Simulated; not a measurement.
# Si2Ba, r2SCANh: a self-consistent calculation at fixed positions

Program: an electronic-structure code (development build), plane waves with its own PAW datasets. The cell matches entry 1529990 of the Crystallography Open Database, at 1.019 times its volume per atom.

## Input

Lengths are in Å, energies in eV and positions fractional. Keys for the starting density, mixing and convergence are left out.

```yaml
crystal:
  lattice:
    - [2.208798, 3.825748, 0.0]
    - [-2.208798, 3.825748, 0.0]
    - [0.0, 0.0, 4.860361]
  atoms:
    - { symbol: Si, position: [0.3333, 0.3334, 0.5] }
    - { symbol: Si, position: [0.6666, 0.6667, 0.5] }
    - { symbol: Ba, position: [0.0, 0.0, 0.0] }
kpoints:
  mp_grid: { grid: [3, 3, 3], shift: [0, 0, 0] }
magnetization:
  spin_polarized: false
scf:
  occupations: { method: fermi_dirac }
hamiltonian:
  pseudopotentials: { kind: paw }
  xc: r2scanh
basis:
  ecutwfc: 500
```

## Result

The hybrid ran on the mesh above. Its free energy and density were then corrected to a 5×5×4 mesh, by adding the change that an r2SCAN run showed between the two meshes.

- Free energy: -7243.5363 eV per cell, -2414.5121 eV per atom (its zero depends on the PAW datasets)
- Valence electrons: 18
- k-points at the start of the run: 8
- Spin: not polarised

Electrons near each atom are the smooth valence density's integral over a sphere (radii in Å: Si 1.40, Ba 1.40). The spheres may overlap, only waves up to 11 Å⁻¹ are summed, and the values aren't ionic charges.

| Atom | Electrons |
|---|---|
| Si 1 | 3.17 |
| Si 2 | 3.17 |
| Ba 3 | 7.38 |

Long-wave Fourier components of the smooth valence density, as the integral over the cell of the density times exp(-iG·r), in electrons:

| h k l | d, Å | Re | Im |
|---|---|---|---|
| 0 0 1 | 4.860 | 1.36 | 0.00 |
| 0 1 0 | 3.826 | 3.05 | 0.00 |
| 1 0 0 | 3.826 | 3.05 | 0.00 |
| 1 1 0 | 3.826 | 3.05 | 0.00 |
| 0 1 1 | 3.006 | 4.46 | 0.00 |
| 0 1 -1 | 3.006 | 4.46 | 0.00 |
| 1 0 1 | 3.006 | 4.46 | 0.00 |
| 1 0 -1 | 3.006 | 4.46 | 0.00 |
| 1 1 1 | 3.006 | 4.46 | 0.00 |
| 1 1 -1 | 3.006 | 4.46 | 0.00 |
| 0 0 2 | 2.430 | 2.65 | 0.00 |
| 1 -1 0 | 2.209 | 1.89 | 0.00 |
| 1 2 0 | 2.209 | 1.89 | 0.00 |
| 2 1 0 | 2.209 | 1.89 | 0.00 |

This state isn't known to be the ground state.
